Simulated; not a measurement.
# Ni2O8Mn3, r2SCAN: a self-consistent calculation at fixed positions

Program: an electronic-structure code (development build), plane waves with its own PAW datasets. The cell is a known structure type with other elements put in, then strained and with its atoms displaced. It was generated, and needn't be a real material.

## Input

Lengths are in Å, energies in eV and positions fractional. Keys for the starting density, mixing and convergence are left out.

```yaml
crystal:
  lattice:
    - [4.832318, 2.804604, 0.002366]
    - [4.837107, -2.812843, 0.002278]
    - [1.128899, -0.001038, -4.769748]
  atoms:
    - { symbol: Ni, position: [0.273927, 0.283991, 0.572537] }
    - { symbol: Ni, position: [0.715075, 0.715818, 0.432828] }
    - { symbol: O, position: [0.349512, 0.89646, 0.630615] }
    - { symbol: O, position: [0.102883, 0.660082, 0.373129] }
    - { symbol: O, position: [0.646056, 0.115401, 0.363025] }
    - { symbol: O, position: [0.886761, 0.350895, 0.623031] }
    - { symbol: O, position: [0.088949, 0.107353, 0.143339] }
    - { symbol: O, position: [0.893554, 0.896044, 0.869224] }
    - { symbol: O, position: [0.39532, 0.409889, 0.894555] }
    - { symbol: O, position: [0.610836, 0.611907, 0.102521] }
    - { symbol: Mn, position: [0.253242, 0.740562, 0.997881] }
    - { symbol: Mn, position: [0.734514, 0.266847, 0.987808] }
    - { symbol: Mn, position: [0.988374, 0.009074, 0.500491] }
kpoints:
  mp_grid: { grid: [4, 4, 4], shift: [0.5, 0.5, 0.0] }
magnetization:
  spin_polarized: false
scf:
  occupations: { method: fermi_dirac }
  lower_state_search: "off"
hamiltonian:
  pseudopotentials: { kind: paw }
  xc: r2scan
basis:
  ecutwfc: 500
```

## Result

- Free energy: -27945.9073 eV per cell, -2149.6852 eV per atom (its zero depends on the PAW datasets)
- Energy extrapolated to zero smearing: -27945.6563 eV per cell
- Valence electrons: 129
- k-points at the start of the run: 32
- Spin: not polarised

Electrons near each atom are the smooth valence density's integral over a sphere (radii in Å: Ni 1.38, O 0.95, Mn 1.40). The spheres may overlap, only waves up to 11 Å⁻¹ are summed, and the values aren't ionic charges.

| Atom | Electrons |
|---|---|
| Ni 1 | 17.81 |
| Ni 2 | 17.89 |
| O 3 | 5.73 |
| O 4 | 5.74 |
| O 5 | 5.72 |
| O 6 | 5.78 |
| O 7 | 5.73 |
| O 8 | 5.71 |
| O 9 | 5.74 |
| O 10 | 5.64 |
| Mn 11 | 15.99 |
| Mn 12 | 16.05 |
| Mn 13 | 16.12 |

Long-wave Fourier components of the smooth valence density, as its integral over the cell times exp(-iG·r), in electrons:

| h k l | d, Å | Re | Im |
|---|---|---|---|
| 0 1 0 | 4.827 | 5.87 | -0.26 |
| 1 0 0 | 4.820 | 7.62 | 1.49 |
| 0 0 1 | 4.770 | -15.1 | 1.18 |
| 1 1 0 | 4.705 | 15.7 | -0.57 |
| 1 1 1 | 3.817 | 35.6 | 1.89 |
| 0 1 1 | 3.613 | 2.84 | 0.49 |
| 1 0 1 | 3.610 | 2.27 | -0.69 |
| 0 1 -1 | 3.209 | -21.4 | 1.72 |
| 1 0 -1 | 3.207 | -21.3 | -0.04 |
| 1 1 -1 | 3.021 | 38.6 | 0.99 |
| 1 -1 0 | 2.809 | 17.1 | 0.97 |
| 1 2 0 | 2.741 | 20.8 | -0.48 |
| 2 1 0 | 2.737 | 22.7 | 1.47 |
| 1 2 1 | 2.614 | -30.5 | -1.10 |

This state isn't known to be the ground state.
